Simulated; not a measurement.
# HfPt, PBE: a self-consistent calculation at fixed positions

Program: an electronic-structure code (development build), plane waves with its own PAW datasets. The system is an isolated atom, molecule or cluster in a periodic box.

## Input

Lengths are in Å, energies in eV and positions fractional. Keys for the starting density, mixing and convergence are left out.

```yaml
crystal:
  lattice:
    - [12.044289, 0.0, 0.0]
    - [0.0, 9.990976, 0.0]
    - [0.0, 0.0, 9.783267]
  atoms:
    - { symbol: Hf, position: [0.380451554, 0.444293564, 0.472040579], spin: 2.0 }
    - { symbol: Pt, position: [0.619548446, 0.555706436, 0.527959421], spin: 2.0 }
kpoints:
  mp_grid: { grid: [1, 1, 1], shift: [0.0, 0.0, 0.0] }
magnetization:
  spin_polarized: true
scf:
  occupations: { method: fermi_dirac, width: 0.0822 }
hamiltonian:
  pseudopotentials: { kind: paw }
  xc: pbe
basis:
  ecutwfc: 420
```

## Result

- Free energy: -28235.3789 eV per cell, -14117.6894 eV per atom (its zero depends on the PAW datasets)
- Energy extrapolated to zero smearing: -28235.3000 eV per cell
- Valence electrons: 44
- k-points at the start of the run: 1
- Spin: collinear
- Total spin moment of the cell: about 1.4 μB

Electrons near each atom are the smooth valence density's integral over a sphere (radii in Å: Hf 1.40, Pt 1.40). The spheres may overlap, only waves up to 11 Å⁻¹ are summed, and the values aren't ionic charges. The spin moments are the program's own, from other spheres that don't overlap.

| Atom | Electrons | Spin moment, μB |
|---|---|---|
| Hf 1 | 23.51 | 0.74 |
| Pt 2 | 16.57 | 0.13 |

Long-wave Fourier components of the smooth valence density, as its integral over the cell times exp(-iG·r), in electrons:

| h k l | d, Å | Re | Im |
|---|---|---|---|
| 1 0 0 | 12.044 | -31.2 | -4.94 |
| 0 1 0 | 9.991 | -39.3 | -2.47 |
| 0 0 1 | 9.783 | -41.1 | -1.25 |
| 1 1 0 | 7.690 | 18.5 | 6.29 |
| 1 -1 0 | 7.690 | 37.3 | 2.78 |
| 1 0 1 | 7.594 | 24.4 | 5.64 |
| 1 0 -1 | 7.594 | 34.0 | 3.86 |
| 0 1 1 | 6.990 | 34.5 | 3.53 |
| 0 1 -1 | 6.990 | 39.2 | 1.22 |
| 1 1 1 | 6.046 | -11.4 | -6.62 |
| 1 1 -1 | 6.046 | -23.4 | -5.55 |
| 1 -1 1 | 6.046 | -32.4 | -3.80 |
| 1 -1 -1 | 6.046 | -37.6 | -1.56 |
| 2 0 0 | 6.022 | 2.90 | 6.87 |

A later search on this cell and these settings reached a state 13 meV per atom lower, so the state above isn't the ground state.
